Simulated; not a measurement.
# ZrInAu2, a composed functional: a self-consistent calculation at fixed positions

Program: an electronic-structure code (development build), plane waves with its own PAW datasets. The cell is a known structure type with other elements put in, at an estimated volume, with no exact symmetry. It was generated, and needn't be a real material.

## Input

Lengths are in Å, energies in eV and positions fractional. Keys for the starting density, mixing and convergence are left out.

```yaml
crystal:
  lattice:
    - [0.03386916, 3.29955745, 3.16323657]
    - [3.27190855, -0.03499416, 3.23210088]
    - [3.31852379, 3.415037, -0.08161039]
  atoms:
    - { symbol: Zr, position: [0.538602, 0.558502, 0.47319] }
    - { symbol: In, position: [0.021845, 0.004588, 0.99968] }
    - { symbol: Au, position: [0.270388, 0.283406, 0.215286] }
    - { symbol: Au, position: [0.741626, 0.727382, 0.788319] }
kpoints:
  mp_grid: { grid: [5, 5, 5], shift: [0.5, 0.0, 0.0] }
magnetization:
  spin_polarized: false
scf:
  occupations: { method: fermi_dirac }
  lower_state_search: "off"
hamiltonian:
  pseudopotentials: { kind: paw }
  xc:
    exchange: { pbe: { weight: 1.0, kappa: 0.457, mu: 0.1191 } }
    correlation: pbesol
basis:
  ecutwfc: 420
```

## Result

- Free energy: -35628.3610 eV per cell, -8907.0902 eV per atom (its zero depends on the PAW datasets)
- Energy extrapolated to zero smearing: -35628.3407 eV per cell
- Valence electrons: 63
- k-points at the start of the run: 63
- Spin: not polarised

Electrons near each atom are the smooth valence density's integral over a sphere (radii in Å: Zr 1.40, In 1.40, Au 1.40). The spheres may overlap, only waves up to 11 Å⁻¹ are summed, and the values aren't ionic charges.

| Atom | Electrons |
|---|---|
| Zr 1 | 10.17 |
| In 2 | 11.72 |
| Au 3 | 18.10 |
| Au 4 | 18.12 |

Long-wave Fourier components of the smooth valence density, as its integral over the cell times exp(-iG·r), in electrons:

| h k l | d, Å | Re | Im |
|---|---|---|---|
| 0 0 1 | 3.898 | 8.05 | -1.36 |
| 0 1 0 | 3.827 | -2.81 | 2.63 |
| 1 1 1 | 3.772 | 3.19 | 1.65 |
| 1 0 0 | 3.723 | -0.75 | 0.65 |
| 1 0 1 | 3.371 | -10.5 | -0.37 |
| 0 1 1 | 3.278 | -10.6 | -0.39 |
| 1 1 0 | 3.236 | -10.9 | -3.34 |
| 0 1 -1 | 2.389 | 26.4 | -2.74 |
| 1 1 2 | 2.379 | 27.7 | -3.77 |
| 1 -1 0 | 2.322 | 27.3 | -0.17 |
| 1 0 -1 | 2.306 | 25.9 | -2.82 |
| 1 2 1 | 2.299 | 25.2 | -5.96 |
| 2 1 1 | 2.283 | 25.4 | -6.21 |
| 1 0 2 | 2.061 | -3.72 | -0.66 |

This state isn't known to be the ground state.
